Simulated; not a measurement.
# Ag2Be4, r2SCAN: a self-consistent calculation at fixed positions

Program: an electronic-structure code (development build), plane waves with its own PAW datasets. The cell is strained, with displaced atoms. It was generated, and needn't be a real material.

## Input

Lengths are in Å, energies in eV and positions fractional. Keys for the starting density, mixing and convergence are left out.

```yaml
crystal:
  lattice:
    - [0.058942, 3.093992, 3.217686]
    - [3.09793, 0.040623, 3.236006]
    - [3.005381, 3.019763, 0.133171]
  atoms:
    - { symbol: Ag, position: [0.028185, 0.992415, 0.014004] }
    - { symbol: Ag, position: [0.250277, 0.221295, 0.290954] }
    - { symbol: Be, position: [0.57365, 0.712777, 0.604433] }
    - { symbol: Be, position: [0.136845, 0.641738, 0.666946] }
    - { symbol: Be, position: [0.565928, 0.611191, 0.203021] }
    - { symbol: Be, position: [0.554288, 0.162602, 0.669871] }
kpoints:
  mp_grid: { grid: [5, 5, 5], shift: [0.0, 0.5, 0.5] }
magnetization:
  spin_polarized: false
scf:
  occupations: { method: fermi_dirac }
  lower_state_search: "off"
hamiltonian:
  pseudopotentials: { kind: paw }
  xc: r2scan
basis:
  ecutwfc: 500
```

## Result

- Free energy: -15578.9451 eV per cell, -2596.4909 eV per atom (its zero depends on the PAW datasets)
- Energy extrapolated to zero smearing: -15578.9281 eV per cell
- Valence electrons: 46
- k-points at the start of the run: 63
- Spin: not polarised

Electrons near each atom are the smooth valence density's integral over a sphere (radii in Å: Ag 1.40, Be 1.31). The spheres may overlap, only waves up to 11 Å⁻¹ are summed, and the values aren't ionic charges.

| Atom | Electrons |
|---|---|
| Ag 1 | 18.63 |
| Ag 2 | 18.69 |
| Be 3 | 2.71 |
| Be 4 | 2.57 |
| Be 5 | 2.54 |
| Be 6 | 2.55 |

Long-wave Fourier components of the smooth valence density, as its integral over the cell times exp(-iG·r), in electrons:

| h k l | d, Å | Re | Im |
|---|---|---|---|
| 1 1 1 | 3.632 | 13.4 | 10.1 |
| 0 1 0 | 3.572 | 15.6 | -11.8 |
| 1 0 0 | 3.544 | 11.8 | -16.2 |
| 0 0 1 | 3.432 | 8.90 | -13.3 |
| 1 1 0 | 3.156 | 0.29 | -3.95 |
| 1 0 1 | 3.035 | 0.77 | -0.01 |
| 0 1 1 | 3.019 | 0.16 | 0.41 |
| 1 2 1 | 2.237 | 19.1 | -0.56 |
| 2 1 1 | 2.230 | 18.4 | -4.23 |
| 1 -1 0 | 2.154 | 17.9 | -3.60 |
| 0 1 -1 | 2.148 | 17.3 | 4.94 |
| 1 0 -1 | 2.130 | 17.8 | 1.52 |
| 1 1 2 | 2.127 | 17.2 | -5.73 |
| 2 2 1 | 1.933 | 8.18 | -10.6 |

This state isn't known to be the ground state.
